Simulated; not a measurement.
# YbK, a composed functional: a self-consistent calculation at fixed positions

Program: an electronic-structure code (development build), plane waves with its own PAW datasets. The cell is a known structure type with other elements put in, at an estimated volume. It was generated, and needn't be a real material.

## Input

Lengths are in Å, energies in eV and positions fractional. Keys for the starting density, mixing and convergence are left out.

```yaml
crystal:
  lattice:
    - [0.0, 3.291558, 3.291558]
    - [3.291558, 0.0, 3.291558]
    - [3.291558, 3.291558, 0.0]
  atoms:
    - { symbol: Yb, position: [0.0, 0.0, 0.0] }
    - { symbol: K, position: [0.5, 0.5, 0.5] }
kpoints:
  mp_grid: { grid: [5, 5, 5], shift: [0.0, 0.0, 0.0] }
magnetization:
  spin_polarized: false
scf:
  occupations: { method: fermi_dirac, width: 0.0414 }
  lower_state_search: "off"
hamiltonian:
  pseudopotentials: { kind: paw }
  xc: { exchange: pbe, correlation: lyp }
basis:
  ecutwfc: 420
```

## Result

- Free energy: -15321.5899 eV per cell, -7660.7950 eV per atom (its zero depends on the PAW datasets)
- Energy extrapolated to zero smearing: -15321.5757 eV per cell
- Valence electrons: 33
- k-points at the start of the run: 10
- Spin: not polarised

Electrons near each atom are the smooth valence density's integral over a sphere (radii in Å: Yb 1.40, K 1.40). The spheres may overlap, only waves up to 11 Å⁻¹ are summed, and the values aren't ionic charges.

| Atom | Electrons |
|---|---|
| Yb 1 | 22.06 |
| K 2 | 7.97 |

Long-wave Fourier components of the smooth valence density, as its integral over the cell times exp(-iG·r), in electrons:

| h k l | d, Å | Re | Im |
|---|---|---|---|
| 0 0 1 | 3.801 | 12.5 | 0.00 |
| 0 1 0 | 3.801 | 12.5 | 0.00 |
| 1 0 0 | 3.801 | 12.5 | 0.00 |
| 1 1 1 | 3.801 | 12.5 | 0.00 |
| 0 1 1 | 3.292 | 22.6 | 0.00 |
| 1 0 1 | 3.292 | 22.6 | 0.00 |
| 1 1 0 | 3.292 | 22.6 | 0.00 |
| 0 1 -1 | 2.328 | 17.7 | 0.00 |
| 1 0 -1 | 2.328 | 17.7 | 0.00 |
| 1 1 2 | 2.328 | 17.7 | 0.00 |
| 1 2 1 | 2.328 | 17.7 | 0.00 |
| 1 -1 0 | 2.328 | 17.7 | 0.00 |
| 2 1 1 | 2.328 | 17.7 | 0.00 |
| 1 1 -1 | 1.985 | 8.98 | 0.00 |

This state isn't known to be the ground state.
